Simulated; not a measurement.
# O2TiLi, a composed functional: a self-consistent calculation at fixed positions

Program: an electronic-structure code (development build), plane waves with its own PAW datasets. The cell is a known structure type with other elements put in, at an estimated volume. It was generated, and needn't be a real material.

## Input

Lengths are in Å, energies in eV and positions fractional. Keys for the starting density, mixing and convergence are left out.

```yaml
crystal:
  lattice:
    - [2.8102, 0.0, 0.0]
    - [-1.4051, 2.433705, 0.0]
    - [-1.4051, 0.811235, 4.654547]
  atoms:
    - { symbol: O, position: [0.2417, 0.7583, 0.7251] }
    - { symbol: O, position: [0.7583, 0.2417, 0.2749] }
    - { symbol: Ti, position: [0.5, 0.5, 0.5], spin: 1.0 }
    - { symbol: Li, position: [0.0, 0.0, 0.0] }
kpoints:
  mp_grid: { grid: [7, 7, 4], shift: [0, 0, 0] }
magnetization:
  spin_polarized: true
scf:
  occupations: { method: cold, width: 0.0193 }
hamiltonian:
  pseudopotentials: { kind: paw }
  xc:
    exchange: pbe
    correlation: pbe
    exx: { coeff: 0.447, omega: 0.121 }
basis:
  ecutwfc: 420
```

## Result

- Free energy: -3843.5389 eV per cell, -960.8847 eV per atom (its zero depends on the PAW datasets)
- Energy extrapolated to zero smearing: -3843.5389 eV per cell
- Valence electrons: 27
- k-points at the start of the run: 60
- Spin: collinear
- Total spin moment of the cell: about 1.0 μB

Electrons near each atom are the smooth valence density's integral over a sphere (radii in Å: O 0.95, Ti 1.40, Li 1.40). The spheres may overlap, only waves up to 11 Å⁻¹ are summed, and the values aren't ionic charges. The spin moments are the program's own, from other spheres that don't overlap.

| Atom | Electrons | Spin moment, μB |
|---|---|---|
| O 1 | 5.97 | 0.04 |
| O 2 | 5.97 | 0.04 |
| Ti 3 | 12.59 | 0.65 |
| Li 4 | 3.72 | 0.00 |

Long-wave Fourier components of the smooth valence density, as its integral over the cell times exp(-iG·r), in electrons:

| h k l | d, Å | Re | Im |
|---|---|---|---|
| 0 0 1 | 4.654 | -8.74 | 0.00 |
| 0 1 0 | 2.398 | -3.80 | 0.00 |
| 1 0 0 | 2.398 | -3.88 | 0.00 |
| 1 -1 -1 | 2.398 | -3.88 | 0.00 |
| 0 0 2 | 2.327 | 0.40 | 0.00 |
| 1 0 -1 | 2.298 | 0.06 | 0.00 |
| 0 1 1 | 2.298 | -0.09 | 0.00 |
| 1 -1 0 | 2.298 | 0.06 | 0.00 |
| 0 1 -1 | 1.996 | 12.4 | 0.00 |
| 1 0 1 | 1.996 | 12.4 | 0.00 |
| 1 -1 -2 | 1.996 | 12.4 | 0.00 |
| 0 1 2 | 1.835 | -1.32 | 0.00 |
| 1 0 -2 | 1.835 | -1.55 | 0.00 |
| 1 -1 1 | 1.835 | -1.55 | 0.00 |

This state isn't known to be the ground state.
